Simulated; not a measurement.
# Bi4C2O10, a composed functional: a self-consistent calculation at fixed positions

Program: an electronic-structure code (development build), plane waves with its own PAW datasets. The cell is a slab in vacuum. It was generated, and needn't be a real material.

## Input

Lengths are in Å, energies in eV and positions fractional. Keys for the starting density, mixing and convergence are left out.

```yaml
crystal:
  lattice:
    - [3.824749, 0.0, 0.0]
    - [-1.892521, 6.938912, 0.0]
    - [0.0, 0.0, 14.888821]
  atoms:
    - { symbol: Bi, position: [0.019613, 0.025985, 0.039937] }
    - { symbol: Bi, position: [0.065083, 0.160918, 0.290805] }
    - { symbol: Bi, position: [0.355271, 0.732343, 0.210203] }
    - { symbol: Bi, position: [0.427996, 0.88604, 0.461054] }
    - { symbol: C, position: [0.692455, 0.394955, 0.122339] }
    - { symbol: C, position: [0.73951, 0.533649, 0.370825] }
    - { symbol: O, position: [0.931201, 0.897321, 0.193612] }
    - { symbol: O, position: [0.008608, 0.015599, 0.435713] }
    - { symbol: O, position: [0.410565, 0.830961, 0.062008] }
    - { symbol: O, position: [0.472427, 0.968142, 0.313748] }
    - { symbol: O, position: [0.741764, 0.498061, 0.186077] }
    - { symbol: O, position: [0.782989, 0.631306, 0.436242] }
    - { symbol: O, position: [0.711199, 0.413926, 0.036935] }
    - { symbol: O, position: [0.764073, 0.554661, 0.293563] }
    - { symbol: O, position: [0.573506, 0.19604, 0.152332] }
    - { symbol: O, position: [0.651326, 0.325507, 0.397179] }
kpoints:
  mp_grid: { grid: [5, 3, 1], shift: [0.0, 0.0, 0.0] }
magnetization:
  spin_polarized: false
scf:
  occupations: { method: cold, width: 0.0283 }
  lower_state_search: "off"
hamiltonian:
  pseudopotentials: { kind: paw }
  xc: { exchange: { pbe: 0.22, slater: 0.78 }, correlation: vwn5 }
basis:
  ecutwfc: 420
```

## Result

- Free energy: -54783.0419 eV per cell, -3423.9401 eV per atom (its zero depends on the PAW datasets)
- Energy extrapolated to zero smearing: -54783.0419 eV per cell
- Valence electrons: 128
- k-points at the start of the run: 8
- Spin: not polarised

Electrons near each atom are the smooth valence density's integral over a sphere (radii in Å: Bi 1.40, C 1.06, O 0.95). The spheres may overlap, only waves up to 11 Å⁻¹ are summed, and the values aren't ionic charges.

| Atom | Electrons |
|---|---|
| Bi 1 | 12.48 |
| Bi 2 | 12.56 |
| Bi 3 | 12.75 |
| Bi 4 | 12.73 |
| C 5 | 5.95 |
| C 6 | 6.42 |
| O 7 | 5.65 |
| O 8 | 5.65 |
| O 9 | 5.52 |
| O 10 | 5.65 |
| O 11 | 6.21 |
| O 12 | 6.08 |
| O 13 | 5.85 |
| O 14 | 6.25 |
| O 15 | 5.70 |
| O 16 | 5.64 |

Long-wave Fourier components of the smooth valence density, as its integral over the cell times exp(-iG·r), in electrons:

| h k l | d, Å | Re | Im |
|---|---|---|---|
| 0 0 1 | 14.889 | -0.51 | -79.6 |
| 0 0 2 | 7.444 | -0.11 | 1.06 |
| 0 1 0 | 6.939 | 19.5 | 8.35 |
| 0 1 1 | 6.289 | 2.50 | -12.3 |
| 0 1 -1 | 6.289 | -4.62 | -0.24 |
| 0 1 2 | 5.076 | 15.0 | 3.44 |
| 0 1 -2 | 5.076 | 8.64 | 0.98 |
| 0 0 3 | 4.963 | -1.39 | -18.2 |
| 0 1 3 | 4.037 | 0.42 | -22.5 |
| 0 1 -3 | 4.037 | 4.21 | -9.78 |
| 0 0 4 | 3.722 | 13.2 | 6.68 |
| 1 0 0 | 3.690 | -4.33 | 12.7 |
| 1 -1 0 | 3.685 | -1.21 | -14.9 |
| 1 0 1 | 3.582 | 13.1 | 2.26 |

This state isn't known to be the ground state.
